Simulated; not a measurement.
# Sb2NdNi2, PBE: a self-consistent calculation at fixed positions

Program: an electronic-structure code (development build), plane waves with its own PAW datasets. The cell matches entry 1538980 of the Crystallography Open Database, at 0.993 times its volume per atom.

## Input

Lengths are in Å, energies in eV and positions fractional. Keys for the starting density, mixing and convergence are left out.

```yaml
crystal:
  lattice:
    - [0.0, 4.284431, 0.0]
    - [4.284431, 0.0, 0.0]
    - [2.142215, 2.142215, -4.940313]
  atoms:
    - { symbol: Sb, position: [0.375, 0.375, 0.25] }
    - { symbol: Sb, position: [0.625, 0.625, 0.75] }
    - { symbol: Nd, position: [0.0, 0.0, 0.0] }
    - { symbol: Ni, position: [0.75, 0.25, 0.5] }
    - { symbol: Ni, position: [0.25, 0.75, 0.5] }
kpoints:
  mp_grid: { grid: [5, 5, 4], shift: [0.0, 0.0, 0.0] }
magnetization:
  spin_polarized: false
scf:
  occupations: { method: fermi_dirac }
  lower_state_search: "off"
hamiltonian:
  pseudopotentials: { kind: paw }
  xc: pbe
basis:
  ecutwfc: 420
```

## Result

- Free energy: -31979.8312 eV per cell, -6395.9662 eV per atom (its zero depends on the PAW datasets)
- Energy extrapolated to zero smearing: -31979.5153 eV per cell
- Valence electrons: 80
- k-points at the start of the run: 33
- Spin: not polarised

Electrons near each atom are the smooth valence density's integral over a sphere (radii in Å: Sb 1.40, Nd 1.40, Ni 1.38). The spheres may overlap, only waves up to 11 Å⁻¹ are summed, and the values aren't ionic charges.

| Atom | Electrons |
|---|---|
| Sb 1 | 13.63 |
| Sb 2 | 13.63 |
| Nd 3 | 11.60 |
| Ni 4 | 17.93 |
| Ni 5 | 17.93 |

Long-wave Fourier components of the smooth valence density, as its integral over the cell times exp(-iG·r), in electrons:

| h k l | d, Å | Re | Im |
|---|---|---|---|
| 0 0 1 | 4.940 | -22.0 | 0.00 |
| 0 1 1 | 3.931 | -6.49 | 0.00 |
| 1 0 1 | 3.931 | -6.49 | 0.00 |
| 0 1 0 | 3.931 | -6.49 | 0.00 |
| 1 0 0 | 3.931 | -6.49 | 0.00 |
| 1 1 1 | 3.030 | -3.01 | 0.00 |
| 1 -1 0 | 3.030 | -3.01 | 0.00 |
| 0 1 2 | 2.611 | 16.4 | 0.00 |
| 1 0 2 | 2.611 | 16.4 | 0.00 |
| 0 1 -1 | 2.611 | 16.4 | 0.00 |
| 1 0 -1 | 2.611 | 16.4 | 0.00 |
| 1 1 2 | 2.583 | 30.4 | 0.00 |
| 1 1 0 | 2.583 | 30.4 | 0.00 |
| 1 -1 1 | 2.583 | 30.4 | 0.00 |

This state isn't known to be the ground state.
